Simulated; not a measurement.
# Tb2In2Ag4, PBE: a self-consistent calculation at fixed positions

Program: an electronic-structure code (development build), plane waves with its own PAW datasets. The cell is a slab in vacuum. It was generated, and needn't be a real material.

## Input

Lengths are in Å, energies in eV and positions fractional. Keys for the starting density, mixing and convergence are left out.

```yaml
crystal:
  lattice:
    - [4.869803, 0.0, 0.0]
    - [-2.58558, -4.037702, 0.0]
    - [0.0, 0.0, 19.642328]
  atoms:
    - { symbol: Tb, position: [0.574642, 0.444057, 0.032462] }
    - { symbol: Tb, position: [0.861874, 0.097306, 0.223537] }
    - { symbol: In, position: [0.189755, 0.846158, 0.135722] }
    - { symbol: In, position: [0.405608, 0.43996, 0.328524] }
    - { symbol: Ag, position: [0.488912, 0.46074, 0.174116] }
    - { symbol: Ag, position: [0.820506, 0.158176, 0.376103] }
    - { symbol: Ag, position: [0.912351, 0.161888, 0.062674] }
    - { symbol: Ag, position: [0.188585, 0.800276, 0.279978] }
kpoints:
  mp_grid: { grid: [5, 5, 1], shift: [0.5, 0.0, 0.0] }
magnetization:
  spin_polarized: false
scf:
  occupations: { method: fermi_dirac }
  lower_state_search: "off"
hamiltonian:
  pseudopotentials: { kind: paw }
  xc: pbe
basis:
  ecutwfc: 420
```

## Result

- Free energy: -61433.9308 eV per cell, -7679.2413 eV per atom (its zero depends on the PAW datasets)
- Energy extrapolated to zero smearing: -61433.0568 eV per cell
- Valence electrons: 140
- k-points at the start of the run: 13
- Spin: not polarised

Electrons near each atom are the smooth valence density's integral over a sphere (radii in Å: Tb 1.40, In 1.40, Ag 1.40). The spheres may overlap, only waves up to 11 Å⁻¹ are summed, and the values aren't ionic charges.

| Atom | Electrons |
|---|---|
| Tb 1 | 16.95 |
| Tb 2 | 17.05 |
| In 3 | 11.65 |
| In 4 | 11.56 |
| Ag 5 | 18.32 |
| Ag 6 | 18.01 |
| Ag 7 | 18.20 |
| Ag 8 | 18.19 |

Long-wave Fourier components of the smooth valence density, as its integral over the cell times exp(-iG·r), in electrons:

| h k l | d, Å | Re | Im |
|---|---|---|---|
| 0 0 1 | 19.642 | 32.9 | -98.8 |
| 0 0 2 | 9.821 | -23.3 | -17.8 |
| 0 0 3 | 6.547 | 18.2 | -11.7 |
| 0 0 4 | 4.911 | -1.21 | -20.1 |
| 1 -1 0 | 4.239 | 10.5 | 13.7 |
| 1 -1 1 | 4.143 | 27.0 | -12.3 |
| 1 -1 -1 | 4.143 | 5.90 | -4.62 |
| 1 0 0 | 4.101 | 2.36 | 9.53 |
| 0 1 0 | 4.038 | 1.27 | -23.3 |
| 1 0 1 | 4.014 | -6.77 | 0.62 |
| 1 0 -1 | 4.014 | -4.01 | 8.34 |
| 0 1 1 | 3.955 | -18.3 | -11.9 |
| 0 1 -1 | 3.955 | -0.26 | -1.16 |
| 0 0 5 | 3.929 | 11.0 | -7.26 |

This state isn't known to be the ground state.
